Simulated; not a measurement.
# Na2Au2O4, PBE: a self-consistent calculation at fixed positions

Program: an electronic-structure code (development build), plane waves with its own PAW datasets. The cell is strained, with displaced atoms. It was generated, and needn't be a real material.

## Input

Lengths are in Å, energies in eV and positions fractional. Keys for the starting density, mixing and convergence are left out.

```yaml
crystal:
  lattice:
    - [3.888975, 0.038392, 0.017332]
    - [1.888445, -5.704586, -0.029113]
    - [-0.025293, -0.037769, -5.766126]
  atoms:
    - { symbol: Na, position: [0.287223, 0.324797, 0.751755] }
    - { symbol: Na, position: [0.731758, 0.630955, 0.236818] }
    - { symbol: Au, position: [0.952511, 0.042111, 0.7438] }
    - { symbol: Au, position: [0.050165, 0.964379, 0.242206] }
    - { symbol: O, position: [0.131247, 0.806454, 0.962973] }
    - { symbol: O, position: [0.891443, 0.217649, 0.507742] }
    - { symbol: O, position: [0.890278, 0.239233, 0.986209] }
    - { symbol: O, position: [0.111053, 0.783504, 0.498691] }
kpoints:
  mp_grid: { grid: [5, 3, 3], shift: [0.5, 0.0, 0.5] }
magnetization:
  spin_polarized: false
scf:
  occupations: { method: fermi_dirac }
  lower_state_search: "off"
hamiltonian:
  pseudopotentials: { kind: paw }
  xc: pbe
basis:
  ecutwfc: 420
```

## Result

- Free energy: -31531.9529 eV per cell, -3941.4941 eV per atom (its zero depends on the PAW datasets)
- Energy extrapolated to zero smearing: -31531.9488 eV per cell
- Valence electrons: 80
- k-points at the start of the run: 23
- Spin: not polarised

Electrons near each atom are the smooth valence density's integral over a sphere (radii in Å: Na 1.40, Au 1.40, O 0.95). The spheres may overlap, only waves up to 11 Å⁻¹ are summed, and the values aren't ionic charges.

| Atom | Electrons |
|---|---|
| Na 1 | 8.55 |
| Na 2 | 8.28 |
| Au 3 | 19.51 |
| Au 4 | 18.65 |
| O 5 | 5.83 |
| O 6 | 5.93 |
| O 7 | 5.76 |
| O 8 | 5.77 |

Long-wave Fourier components of the smooth valence density, as its integral over the cell times exp(-iG·r), in electrons:

| h k l | d, Å | Re | Im |
|---|---|---|---|
| 0 0 1 | 5.766 | 0.75 | 2.06 |
| 0 1 0 | 5.723 | 27.1 | -2.27 |
| 0 1 1 | 4.088 | 18.2 | 2.22 |
| 0 1 -1 | 4.035 | -18.7 | -1.70 |
| 1 0 0 | 3.704 | 38.0 | -0.58 |
| 1 1 0 | 3.660 | 32.2 | -3.40 |
| 1 0 -1 | 3.134 | -6.91 | -0.56 |
| 1 0 1 | 3.099 | 5.97 | 0.25 |
| 1 1 -1 | 3.095 | 10.7 | -2.57 |
| 1 1 1 | 3.084 | -11.0 | -1.33 |
| 0 0 2 | 2.883 | -18.3 | -0.50 |
| 0 2 0 | 2.861 | -0.51 | 0.25 |
| 1 -1 0 | 2.750 | 21.1 | -2.37 |
| 1 2 0 | 2.697 | 25.9 | 2.85 |

This state isn't known to be the ground state.
